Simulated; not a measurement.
# Si2Mn2Dy, PBE: a self-consistent calculation at fixed positions

Program: an electronic-structure code (development build), plane waves with its own PAW datasets. The cell is a known structure type with other elements put in, at an estimated volume. It was generated, and needn't be a real material.

## Input

Lengths are in Å, energies in eV and positions fractional. Keys for the starting density, mixing and convergence are left out.

```yaml
crystal:
  lattice:
    - [0.0, 3.9420665, 0.0]
    - [3.9420665, 0.0, 0.0]
    - [1.97103375, 1.97103375, -5.25007091]
  atoms:
    - { symbol: Si, position: [0.375, 0.375, 0.25] }
    - { symbol: Si, position: [0.625, 0.625, 0.75] }
    - { symbol: Mn, position: [0.75, 0.25, 0.5] }
    - { symbol: Mn, position: [0.25, 0.75, 0.5] }
    - { symbol: Dy, position: [0.0, 0.0, 0.0] }
kpoints:
  mp_grid: { grid: [5, 5, 4], shift: [0.0, 0.0, 0.0] }
magnetization:
  spin_polarized: true
scf:
  occupations: { method: fermi_dirac }
hamiltonian:
  pseudopotentials: { kind: paw }
  xc: pbe
basis:
  ecutwfc: 420
```

## Result

- Free energy: -19677.6161 eV per cell, -3935.5232 eV per atom (its zero depends on the PAW datasets)
- Energy extrapolated to zero smearing: -19677.4987 eV per cell
- Valence electrons: 58
- k-points at the start of the run: 51 (the crystal's symmetry wasn't imposed)
- Spin: collinear
- Total spin moment of the cell: about 8.4 μB

Electrons near each atom are the smooth valence density's integral over a sphere (radii in Å: Si 1.40, Mn 1.40, Dy 1.40). The spheres may overlap, only waves up to 11 Å⁻¹ are summed, and the values aren't ionic charges. The spin moments are the program's own, from other spheres that don't overlap.

| Atom | Electrons | Spin moment, μB |
|---|---|---|
| Si 1 | 3.74 | -0.08 |
| Si 2 | 3.74 | -0.08 |
| Mn 3 | 14.79 | 1.86 |
| Mn 4 | 14.79 | 1.86 |
| Dy 5 | 17.78 | 4.70 |

Long-wave Fourier components of the smooth valence density, as its integral over the cell times exp(-iG·r), in electrons:

| h k l | d, Å | Re | Im |
|---|---|---|---|
| 0 0 1 | 5.250 | -9.68 | 0.00 |
| 0 1 1 | 3.691 | 11.9 | 0.00 |
| 1 0 1 | 3.691 | 11.9 | 0.00 |
| 0 1 0 | 3.691 | 11.9 | 0.00 |
| 1 0 0 | 3.691 | 11.9 | 0.00 |
| 1 -1 0 | 2.788 | -6.24 | 0.00 |
| 1 1 1 | 2.788 | -6.24 | 0.00 |
| 0 0 2 | 2.625 | 28.8 | 0.00 |
| 0 1 2 | 2.617 | 12.3 | 0.00 |
| 1 0 2 | 2.617 | 12.3 | 0.00 |
| 0 1 -1 | 2.617 | 12.3 | 0.00 |
| 1 0 -1 | 2.617 | 12.3 | 0.00 |
| 1 1 2 | 2.462 | 28.7 | 0.00 |
| 1 -1 1 | 2.462 | 28.7 | 0.00 |

This state isn't known to be the ground state. An open f shell has many self-consistent states, and a run often ends in a higher one.
